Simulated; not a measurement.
# Sn2Yb2, r2SCAN: a self-consistent calculation at fixed positions

Program: an electronic-structure code (development build), plane waves with its own PAW datasets. The cell matches entry 1541076 of the Crystallography Open Database, at 1.027 times its volume per atom.

## Input

Lengths are in Å, energies in eV and positions fractional. Keys for the starting density, mixing and convergence are left out.

```yaml
crystal:
  lattice:
    - [5.00481932, 0.0, 0.0]
    - [0.0, 5.00481932, 0.0]
    - [0.0, 0.0, 4.43975907]
  atoms:
    - { symbol: Sn, position: [0.0, 0.0, 0.0] }
    - { symbol: Sn, position: [0.5, 0.5, 0.0] }
    - { symbol: Yb, position: [0.0, 0.5, 0.5] }
    - { symbol: Yb, position: [0.5, 0.0, 0.5] }
kpoints:
  mp_grid: { grid: [4, 4, 4], shift: [0.5, 0.5, 0.5] }
magnetization:
  spin_polarized: true
scf:
  occupations: { method: fermi_dirac, width: 0.0394 }
hamiltonian:
  pseudopotentials: { kind: paw }
  xc: r2scan
basis:
  ecutwfc: 500
```

## Result

- Free energy: -39691.8558 eV per cell, -9922.9639 eV per atom (its zero depends on the PAW datasets)
- Energy extrapolated to zero smearing: -39691.8482 eV per cell
- Valence electrons: 76
- k-points at the start of the run: 6
- Spin: collinear, with every site's spin moment under 0.01 μB

Electrons near each atom are the smooth valence density's integral over a sphere (radii in Å: Sn 1.40, Yb 1.40). The spheres may overlap, only waves up to 11 Å⁻¹ are summed, and the values aren't ionic charges.

| Atom | Electrons |
|---|---|
| Sn 1 | 12.27 |
| Sn 2 | 12.27 |
| Yb 3 | 22.02 |
| Yb 4 | 22.02 |

Long-wave Fourier components of the smooth valence density, as its integral over the cell times exp(-iG·r), in electrons:

| h k l | d, Å | Re | Im |
|---|---|---|---|
| 0 0 1 | 4.440 | -18.0 | 0.00 |
| 1 1 0 | 3.539 | -17.1 | 0.00 |
| 1 -1 0 | 3.539 | -17.1 | 0.00 |
| 1 1 1 | 2.767 | 46.4 | 0.00 |
| 1 1 -1 | 2.767 | 46.4 | 0.00 |
| 1 -1 1 | 2.767 | 46.4 | 0.00 |
| 1 -1 -1 | 2.767 | 46.4 | 0.00 |
| 0 2 0 | 2.502 | 43.0 | 0.00 |
| 2 0 0 | 2.502 | 43.0 | 0.00 |
| 0 0 2 | 2.220 | 38.1 | 0.00 |
| 0 2 1 | 2.180 | -14.7 | 0.00 |
| 0 2 -1 | 2.180 | -14.7 | 0.00 |
| 2 0 1 | 2.180 | -14.7 | 0.00 |
| 2 0 -1 | 2.180 | -14.7 | 0.00 |

This state isn't known to be the ground state.
